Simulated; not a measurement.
# PtO2Co, a composed functional: a self-consistent calculation at fixed positions

Program: an electronic-structure code (development build), plane waves with its own PAW datasets. The cell is a known structure type with other elements put in, at an estimated volume. It was generated, and needn't be a real material.

## Input

Lengths are in Å, energies in eV and positions fractional. Keys for the starting density, mixing and convergence are left out.

```yaml
crystal:
  lattice:
    - [2.64423126, 0.0, 0.0]
    - [-1.32211563, 2.28998042, 0.0]
    - [-1.32211563, 0.76332714, 5.18039849]
  atoms:
    - { symbol: Pt, position: [0.0, 0.0, 0.0] }
    - { symbol: O, position: [0.2241, 0.7759, 0.6723] }
    - { symbol: O, position: [0.7759, 0.2241, 0.3277] }
    - { symbol: Co, position: [0.5, 0.5, 0.5], spin: 3.0 }
kpoints:
  mp_grid: { grid: [8, 8, 4], shift: [0, 0, 0] }
magnetization:
  spin_polarized: true
scf:
  occupations: { method: gaussian, width: 0.0733 }
hamiltonian:
  pseudopotentials: { kind: paw }
  xc:
    exchange: pbe
    correlation: pbe
    exx: { coeff: 0.395, omega: 0.16 }
basis:
  ecutwfc: 420
```

## Result

- Free energy: -18777.8374 eV per cell, -4694.4594 eV per atom (its zero depends on the PAW datasets)
- Energy extrapolated to zero smearing: -18777.8374 eV per cell
- Valence electrons: 47
- k-points at the start of the run: 78
- Spin: collinear
- Total spin moment of the cell: about 1.0 μB

Electrons near each atom are the smooth valence density's integral over a sphere (radii in Å: Pt 1.40, O 0.95, Co 1.39). The spheres may overlap, only waves up to 11 Å⁻¹ are summed, and the values aren't ionic charges. The spin moments are the program's own, from other spheres that don't overlap.

| Atom | Electrons | Spin moment, μB |
|---|---|---|
| Pt 1 | 17.40 | 0.71 |
| O 2 | 6.06 | 0.08 |
| O 3 | 6.06 | 0.08 |
| Co 4 | 20.12 | 0.02 |

Long-wave Fourier components of the smooth valence density, as its integral over the cell times exp(-iG·r), in electrons:

| h k l | d, Å | Re | Im |
|---|---|---|---|
| 0 0 1 | 5.180 | -5.14 | 0.00 |
| 0 0 2 | 2.590 | 16.5 | 0.00 |
| 0 1 0 | 2.265 | -1.60 | 0.00 |
| 1 0 0 | 2.265 | -1.46 | 0.00 |
| 1 -1 -1 | 2.265 | -1.60 | 0.00 |
| 0 1 1 | 2.197 | 11.4 | 0.00 |
| 1 0 -1 | 2.197 | 11.4 | 0.00 |
| 1 -1 0 | 2.197 | 11.4 | 0.00 |
| 1 -1 -2 | 1.973 | 20.5 | 0.00 |
| 0 1 -1 | 1.973 | 20.5 | 0.00 |
| 1 0 1 | 1.973 | 20.7 | 0.00 |
| 1 -1 1 | 1.844 | 0.70 | 0.00 |
| 0 1 2 | 1.844 | 0.70 | 0.00 |
| 1 0 -2 | 1.844 | 0.61 | 0.00 |

This state isn't known to be the ground state.
